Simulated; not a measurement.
# KBr3Zn4, PBE: a self-consistent calculation at fixed positions

Program: an electronic-structure code (development build), plane waves with its own PAW datasets. The cell is a known structure type with other elements put in, then strained and with its atoms displaced. It was generated, and needn't be a real material.

## Input

Lengths are in Å, energies in eV and positions fractional. Keys for the starting density, mixing and convergence are left out.

```yaml
crystal:
  lattice:
    - [4.252938, 0.032086, 0.134553]
    - [0.032086, 4.355626, 0.046892]
    - [0.340312, 0.1186, 11.239061]
  atoms:
    - { symbol: K, position: [0.944604, 0.950475, 0.507932] }
    - { symbol: Br, position: [0.47166, 0.525341, 0.26813] }
    - { symbol: Br, position: [0.569675, 0.43217, 0.719326] }
    - { symbol: Br, position: [0.036282, 0.914675, 0.00637] }
    - { symbol: Zn, position: [0.044599, 0.442136, 0.153637] }
    - { symbol: Zn, position: [0.558091, 0.989848, 0.163153] }
    - { symbol: Zn, position: [0.023566, 0.535242, 0.845637] }
    - { symbol: Zn, position: [0.576955, 0.013681, 0.831245] }
kpoints:
  mp_grid: { grid: [4, 4, 2], shift: [0.0, 0.0, 0.0] }
magnetization:
  spin_polarized: false
scf:
  occupations: { method: fermi_dirac }
  lower_state_search: "off"
hamiltonian:
  pseudopotentials: { kind: paw }
  xc: pbe
basis:
  ecutwfc: 420
```

## Result

- Free energy: -23160.8972 eV per cell, -2895.1121 eV per atom (its zero depends on the PAW datasets)
- Energy extrapolated to zero smearing: -23160.8504 eV per cell
- Valence electrons: 78
- k-points at the start of the run: 20
- Spin: not polarised

Electrons near each atom are the smooth valence density's integral over a sphere (radii in Å: K 1.40, Br 1.40, Zn 1.40). The spheres may overlap, only waves up to 11 Å⁻¹ are summed, and the values aren't ionic charges.

| Atom | Electrons |
|---|---|
| K 1 | 7.79 |
| Br 2 | 6.23 |
| Br 3 | 6.27 |
| Br 4 | 6.11 |
| Zn 5 | 11.28 |
| Zn 6 | 11.28 |
| Zn 7 | 11.20 |
| Zn 8 | 11.35 |

Long-wave Fourier components of the smooth valence density, as its integral over the cell times exp(-iG·r), in electrons:

| h k l | d, Å | Re | Im |
|---|---|---|---|
| 0 0 1 | 11.221 | 21.1 | 0.33 |
| 0 0 2 | 5.610 | -15.9 | -2.35 |
| 0 1 0 | 4.355 | 2.31 | 1.53 |
| 1 0 0 | 4.247 | 3.22 | 6.21 |
| 0 1 1 | 4.088 | -2.68 | -0.02 |
| 1 0 1 | 4.055 | -3.28 | -0.68 |
| 0 1 -1 | 4.032 | -0.73 | -0.66 |
| 1 0 -1 | 3.893 | 5.83 | -2.58 |
| 0 0 3 | 3.740 | -35.3 | -0.23 |
| 1 0 2 | 3.491 | 16.0 | -1.51 |
| 0 1 2 | 3.475 | 7.83 | 3.92 |
| 0 1 -2 | 3.406 | 15.9 | 5.80 |
| 1 0 -2 | 3.290 | 16.8 | -2.38 |
| 1 1 0 | 3.062 | -19.0 | 13.5 |

This state isn't known to be the ground state.
